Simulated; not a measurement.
# Pb5Mg10, a composed functional: a self-consistent calculation at fixed positions

Program: an electronic-structure code (development build), plane waves with its own PAW datasets. The cell is a slab in vacuum. It was generated, and needn't be a real material.

## Input

Lengths are in Å, energies in eV and positions fractional. Keys for the starting density, mixing and convergence are left out.

```yaml
crystal:
  lattice:
    - [4.912039, 0.0, 0.0]
    - [-2.545103, -4.130971, 0.0]
    - [0.0, 0.0, 35.78069057]
  atoms:
    - { symbol: Pb, position: [0.0388, 0.963022, 0.2375583] }
    - { symbol: Pb, position: [0.366394, 0.646686, 0.34768494] }
    - { symbol: Pb, position: [0.654545, 0.287749, 0.45939636] }
    - { symbol: Pb, position: [0.974108, 0.9864, 0.57125063] }
    - { symbol: Pb, position: [0.308765, 0.672565, 0.67435011] }
    - { symbol: Mg, position: [0.37258, 0.62204, 0.26761296] }
    - { symbol: Mg, position: [0.687532, 0.318853, 0.37815618] }
    - { symbol: Mg, position: [0.977827, 0.973937, 0.48824543] }
    - { symbol: Mg, position: [0.29211, 0.672282, 0.5945885] }
    - { symbol: Mg, position: [0.626511, 0.358454, 0.70806793] }
    - { symbol: Mg, position: [0.025504, 0.944929, 0.31980065] }
    - { symbol: Mg, position: [0.351066, 0.661692, 0.43040968] }
    - { symbol: Mg, position: [0.665627, 0.334984, 0.53805334] }
    - { symbol: Mg, position: [0.956444, 0.024288, 0.65297694] }
    - { symbol: Mg, position: [0.28873, 0.698266, 0.7624417] }
kpoints:
  mp_grid: { grid: [4, 4, 1], shift: [0.5, 0.0, 0.0] }
magnetization:
  spin_polarized: false
scf:
  occupations: { method: cold, width: 0.0477 }
  lower_state_search: "off"
hamiltonian:
  pseudopotentials: { kind: paw }
  xc: { exchange: { rpbe: 0.26, pbe: 0.74 }, correlation: pbe }
efield:
  axis: 3
  dipole_correction: true
basis:
  ecutwfc: 420
```

## Result

- Free energy: -78795.0805 eV per cell, -5253.0054 eV per atom (its zero depends on the PAW datasets)
- Energy extrapolated to zero smearing: -78795.0807 eV per cell
- Valence electrons: 170
- k-points at the start of the run: 8
- Spin: not polarised

Electrons near each atom are the smooth valence density's integral over a sphere (radii in Å: Pb 1.40, Mg 1.40). The spheres may overlap, only waves up to 11 Å⁻¹ are summed, and the values aren't ionic charges.

| Atom | Electrons |
|---|---|
| Pb 1 | 12.01 |
| Pb 2 | 12.23 |
| Pb 3 | 12.27 |
| Pb 4 | 12.25 |
| Pb 5 | 12.25 |
| Mg 6 | 8.86 |
| Mg 7 | 8.85 |
| Mg 8 | 8.85 |
| Mg 9 | 8.90 |
| Mg 10 | 8.77 |
| Mg 11 | 8.88 |
| Mg 12 | 8.86 |
| Mg 13 | 8.86 |
| Mg 14 | 8.90 |
| Mg 15 | 8.64 |

Long-wave Fourier components of the smooth valence density, as the integral over the cell of the density times exp(-iG·r), in electrons:

| h k l | d, Å | Re | Im |
|---|---|---|---|
| 0 0 1 | 35.781 | -96.3 | -5.50 |
| 0 0 2 | 17.890 | -14.3 | -2.17 |
| 0 0 3 | 11.927 | 26.1 | 6.22 |
| 0 0 4 | 8.945 | 11.8 | 3.03 |
| 0 0 5 | 7.156 | -9.75 | -5.82 |
| 0 0 6 | 5.963 | -6.14 | -4.55 |
| 0 0 7 | 5.112 | -0.36 | 4.45 |
| 0 0 8 | 4.473 | -5.70 | 15.0 |
| 1 -1 0 | 4.262 | 0.21 | 9.77 |
| 1 -1 1 | 4.232 | -0.53 | -16.5 |
| 1 -1 -1 | 4.232 | 4.69 | 13.0 |
| 1 0 0 | 4.182 | 0.06 | -14.8 |
| 1 0 1 | 4.154 | 1.07 | -6.97 |
| 1 0 -1 | 4.154 | 1.35 | -1.27 |

This state isn't known to be the ground state.
